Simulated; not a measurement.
# GeAg2S4Ba, PBE: a self-consistent calculation at fixed positions

Program: an electronic-structure code (development build), plane waves with its own PAW datasets. The cell is a slab in vacuum. It was generated, and needn't be a real material.

## Input

Lengths are in Å, energies in eV and positions fractional. Keys for the starting density, mixing and convergence are left out.

```yaml
crystal:
  lattice:
    - [9.730602, 0.0, 0.0]
    - [-0.004848, 6.245972, 0.0]
    - [0.0, 0.0, 19.07380944]
  atoms:
    - { symbol: Ge, position: [0.325268, 0.857104, 0.47520295] }
    - { symbol: Ag, position: [0.07615, 0.379888, 0.47847816] }
    - { symbol: Ag, position: [0.57642, 0.364177, 0.47619141] }
    - { symbol: S, position: [0.329741, 0.192435, 0.48683538] }
    - { symbol: S, position: [0.508639, 0.718597, 0.52255222] }
    - { symbol: S, position: [0.820347, 0.34483, 0.51971625] }
    - { symbol: S, position: [0.130503, 0.735101, 0.52807104] }
    - { symbol: Ba, position: [0.83936, 0.860698, 0.47192896] }
kpoints:
  mp_grid: { grid: [2, 3, 1], shift: [0.5, 0.5, 0.0] }
magnetization:
  spin_polarized: false
scf:
  occupations: { method: fermi_dirac }
hamiltonian:
  pseudopotentials: { kind: paw }
  xc: pbe
basis:
  ecutwfc: 420
efield:
  axis: 3
  dipole_correction: true
```

## Result

- Free energy: -29036.2510 eV per cell, -3629.5314 eV per atom (its zero depends on the PAW datasets)
- Energy extrapolated to zero smearing: -29036.2188 eV per cell
- Valence electrons: 86
- k-points at the start of the run: 3
- Spin: not polarised

Electrons near each atom are the smooth valence density's integral over a sphere (radii in Å: Ge 1.40, Ag 1.40, S 1.32, Ba 1.40). The spheres may overlap, only waves up to 11 Å⁻¹ are summed, and the values aren't ionic charges.

| Atom | Electrons |
|---|---|
| Ge 1 | 13.22 |
| Ag 2 | 17.94 |
| Ag 3 | 17.97 |
| S 4 | 5.33 |
| S 5 | 5.30 |
| S 6 | 5.20 |
| S 7 | 5.27 |
| Ba 8 | 7.30 |

Long-wave Fourier components of the smooth valence density, as its integral over the cell times exp(-iG·r), in electrons:

| h k l | d, Å | Re | Im |
|---|---|---|---|
| 0 0 1 | 19.074 | -83.7 | -6.87 |
| 1 0 0 | 9.731 | -3.55 | -8.18 |
| 0 0 2 | 9.537 | 77.2 | 13.2 |
| 1 0 1 | 8.668 | 2.66 | 8.89 |
| 1 0 -1 | 8.668 | 4.37 | 7.27 |
| 1 0 2 | 6.811 | -1.69 | -9.36 |
| 1 0 -2 | 6.811 | -5.12 | -6.23 |
| 0 0 3 | 6.358 | -67.6 | -18.4 |
| 0 1 0 | 6.246 | -13.9 | -8.47 |
| 0 1 1 | 5.936 | 11.2 | 9.12 |
| 0 1 -1 | 5.936 | 16.2 | 7.77 |
| 1 0 3 | 5.322 | 0.65 | 9.54 |
| 1 0 -3 | 5.322 | 5.78 | 5.11 |
| 1 -1 0 | 5.258 | -11.2 | -4.61 |

This state isn't known to be the ground state.
